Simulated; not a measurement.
# Si2Zr2Se2, PBE: a self-consistent calculation at fixed positions

Program: an electronic-structure code (development build), plane waves with its own PAW datasets. The cell is a known structure type with other elements put in, at an estimated volume. It was generated, and needn't be a real material.

## Input

Lengths are in Å, energies in eV and positions fractional. Keys for the starting density, mixing and convergence are left out.

```yaml
crystal:
  lattice:
    - [3.699324, 0.0, 0.0]
    - [0.0, 3.699324, 0.0]
    - [0.0, 0.0, 8.260821]
  atoms:
    - { symbol: Si, position: [0.0, 0.0, 0.0] }
    - { symbol: Si, position: [0.5, 0.5, 0.0] }
    - { symbol: Zr, position: [0.0, 0.5, 0.268] }
    - { symbol: Zr, position: [0.5, 0.0, 0.732] }
    - { symbol: Se, position: [0.0, 0.5, 0.618] }
    - { symbol: Se, position: [0.5, 0.0, 0.382] }
kpoints:
  mp_grid: { grid: [5, 5, 2], shift: [0.0, 0.0, 0.0] }
magnetization:
  spin_polarized: false
scf:
  occupations: { method: fermi_dirac }
  lower_state_search: "off"
hamiltonian:
  pseudopotentials: { kind: paw }
  xc: pbe
basis:
  ecutwfc: 420
```

## Result

- Free energy: -20583.8167 eV per cell, -3430.6361 eV per atom (its zero depends on the PAW datasets)
- Energy extrapolated to zero smearing: -20583.7837 eV per cell
- Valence electrons: 64
- k-points at the start of the run: 12
- Spin: not polarised

Electrons near each atom are the smooth valence density's integral over a sphere (radii in Å: Si 1.40, Zr 1.40, Se 1.40). The spheres may overlap, only waves up to 11 Å⁻¹ are summed, and the values aren't ionic charges.

| Atom | Electrons |
|---|---|
| Si 1 | 3.41 |
| Si 2 | 3.41 |
| Zr 3 | 10.01 |
| Zr 4 | 10.01 |
| Se 5 | 15.22 |
| Se 6 | 15.22 |

Long-wave Fourier components of the smooth valence density, as its integral over the cell times exp(-iG·r), in electrons:

| h k l | d, Å | Re | Im |
|---|---|---|---|
| 0 0 1 | 8.261 | -17.8 | 0.00 |
| 0 0 2 | 4.130 | -9.15 | 0.00 |
| 0 1 1 | 3.376 | 0.00 | -2.49 |
| 0 1 -1 | 3.376 | 0.00 | 2.49 |
| 1 0 1 | 3.376 | 0.00 | 2.49 |
| 1 0 -1 | 3.376 | 0.00 | -2.49 |
| 0 1 2 | 2.756 | 0.00 | 18.2 |
| 0 1 -2 | 2.756 | 0.00 | -18.2 |
| 1 0 2 | 2.756 | 0.00 | -18.2 |
| 1 0 -2 | 2.756 | 0.00 | 18.2 |
| 0 0 3 | 2.754 | 17.4 | 0.00 |
| 1 1 0 | 2.616 | -28.4 | 0.00 |
| 1 -1 0 | 2.616 | -28.4 | 0.00 |
| 1 1 1 | 2.494 | 16.2 | 0.00 |

This state isn't known to be the ground state.
